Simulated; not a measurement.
# Au3La, a composed functional: a self-consistent calculation at fixed positions

Program: an electronic-structure code (development build), plane waves with its own PAW datasets. The cell is a known structure type with other elements put in, then strained and with its atoms displaced. It was generated, and needn't be a real material.

## Input

Lengths are in Å, energies in eV and positions fractional. Keys for the starting density, mixing and convergence are left out.

```yaml
crystal:
  lattice:
    - [4.351043, 0.002839, 0.001201]
    - [0.002839, 4.350669, -0.000822]
    - [0.001201, -0.000822, 4.350104]
  atoms:
    - { symbol: Au, position: [0.984258, 0.530235, 0.49944] }
    - { symbol: Au, position: [0.488047, 0.99809, 0.492084] }
    - { symbol: Au, position: [0.539807, 0.493115, 0.987629] }
    - { symbol: La, position: [0.005199, 0.025955, 0.96966] }
kpoints:
  mp_grid: { grid: [4, 4, 4], shift: [0.0, 0.0, 0.0] }
magnetization:
  spin_polarized: false
scf:
  occupations: { method: fermi_dirac }
  lower_state_search: "off"
hamiltonian:
  pseudopotentials: { kind: paw }
  xc: { exchange: { b88: 0.58, rpbe: 0.42 }, correlation: pbesol }
basis:
  ecutwfc: 420
```

## Result

- Free energy: -45865.6976 eV per cell, -11466.4244 eV per atom (its zero depends on the PAW datasets)
- Energy extrapolated to zero smearing: -45865.6677 eV per cell
- Valence electrons: 68
- k-points at the start of the run: 36
- Spin: not polarised

Electrons near each atom are the smooth valence density's integral over a sphere (radii in Å: Au 1.40, La 1.40). The spheres may overlap, only waves up to 11 Å⁻¹ are summed, and the values aren't ionic charges.

| Atom | Electrons |
|---|---|
| Au 1 | 17.91 |
| Au 2 | 17.90 |
| Au 3 | 17.91 |
| La 4 | 8.33 |

Long-wave Fourier components of the smooth valence density, as its integral over the cell times exp(-iG·r), in electrons:

| h k l | d, Å | Re | Im |
|---|---|---|---|
| 1 0 0 | 4.351 | -8.08 | 3.83 |
| 0 1 0 | 4.351 | -8.31 | 1.28 |
| 0 0 1 | 4.350 | -8.67 | 1.61 |
| 1 1 0 | 3.079 | -8.02 | -3.22 |
| 1 0 1 | 3.077 | -7.69 | 3.05 |
| 0 1 -1 | 3.077 | -8.25 | -2.91 |
| 0 1 1 | 3.076 | -7.88 | -4.30 |
| 1 0 -1 | 3.075 | -7.19 | 2.13 |
| 1 -1 0 | 3.075 | -7.82 | -7.13 |
| 1 1 1 | 2.513 | 31.9 | -0.82 |
| 1 1 -1 | 2.513 | 31.4 | -4.36 |
| 1 -1 1 | 2.511 | 31.2 | 2.68 |
| 1 -1 -1 | 2.510 | 31.0 | -0.83 |
| 2 0 0 | 2.175 | 24.8 | -1.22 |

This state isn't known to be the ground state.
